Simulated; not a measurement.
# Al10Sn2, r2SCAN: a self-consistent calculation at fixed positions

Program: an electronic-structure code (development build), plane waves with its own PAW datasets. The cell is a known structure type with other elements put in, then strained and with its atoms displaced. It was generated, and needn't be a real material.

## Input

Lengths are in Å, energies in eV and positions fractional. Keys for the starting density, mixing and convergence are left out.

```yaml
crystal:
  lattice:
    - [2.677971, 4.542676, 0.029861]
    - [-2.616579, 4.507232, 0.001798]
    - [0.029095, -2.984356, 9.115278]
  atoms:
    - { symbol: Al, position: [0.603542, 0.887992, 0.766261] }
    - { symbol: Al, position: [0.264441, 0.52858, 0.749511] }
    - { symbol: Al, position: [0.938394, 0.275212, 0.757864] }
    - { symbol: Al, position: [0.412956, 0.122988, 0.268724] }
    - { symbol: Al, position: [0.790127, 0.444822, 0.244078] }
    - { symbol: Al, position: [0.039975, 0.721983, 0.256524] }
    - { symbol: Sn, position: [0.034637, 0.043778, 0.016699] }
    - { symbol: Sn, position: [0.483058, 0.496942, 0.516858] }
    - { symbol: Al, position: [0.147221, 0.141808, 0.480255] }
    - { symbol: Al, position: [0.329485, 0.36033, 0.010586] }
    - { symbol: Al, position: [0.847294, 0.836373, 0.509419] }
    - { symbol: Al, position: [0.646183, 0.676881, 0.977025] }
kpoints:
  mp_grid: { grid: [4, 4, 2], shift: [0.5, 0.5, 0.5] }
magnetization:
  spin_polarized: false
scf:
  occupations: { method: cold, width: 0.1449 }
  lower_state_search: "off"
hamiltonian:
  pseudopotentials: { kind: paw }
  xc: r2scan
basis:
  ecutwfc: 500
```

## Result

- Free energy: -17477.7627 eV per cell, -1456.4802 eV per atom (its zero depends on the PAW datasets)
- Energy extrapolated to zero smearing: -17477.7694 eV per cell
- Valence electrons: 58
- k-points at the start of the run: 16
- Spin: not polarised

Electrons near each atom are the smooth valence density's integral over a sphere (radii in Å: Al 1.40, Sn 1.40). The spheres may overlap, only waves up to 11 Å⁻¹ are summed, and the values aren't ionic charges.

| Atom | Electrons |
|---|---|
| Al 1 | 2.05 |
| Al 2 | 2.08 |
| Al 3 | 2.08 |
| Al 4 | 2.09 |
| Al 5 | 2.16 |
| Al 6 | 2.17 |
| Sn 7 | 12.38 |
| Sn 8 | 12.41 |
| Al 9 | 2.02 |
| Al 10 | 2.03 |
| Al 11 | 2.02 |
| Al 12 | 2.13 |

Long-wave Fourier components of the smooth valence density, as its integral over the cell times exp(-iG·r), in electrons:

| h k l | d, Å | Re | Im |
|---|---|---|---|
| 0 0 1 | 9.125 | 0.07 | 0.05 |
| 0 0 2 | 4.563 | 18.0 | -3.23 |
| 1 0 0 | 4.542 | 0.59 | -3.26 |
| 0 1 0 | 4.478 | -1.51 | -3.10 |
| 1 1 -1 | 4.459 | -1.17 | -6.99 |
| 1 0 -1 | 4.341 | 17.7 | 1.78 |
| 0 1 -1 | 4.319 | 17.9 | -0.28 |
| 1 1 0 | 4.305 | 15.7 | -3.45 |
| 1 0 1 | 3.838 | 16.5 | -3.51 |
| 0 1 1 | 3.775 | 16.0 | -4.37 |
| 1 1 -2 | 3.762 | 17.7 | 0.93 |
| 0 1 -2 | 3.506 | 1.12 | -2.74 |
| 1 1 1 | 3.500 | -1.45 | -5.20 |
| 1 0 -2 | 3.498 | 0.12 | -2.95 |

This state isn't known to be the ground state.
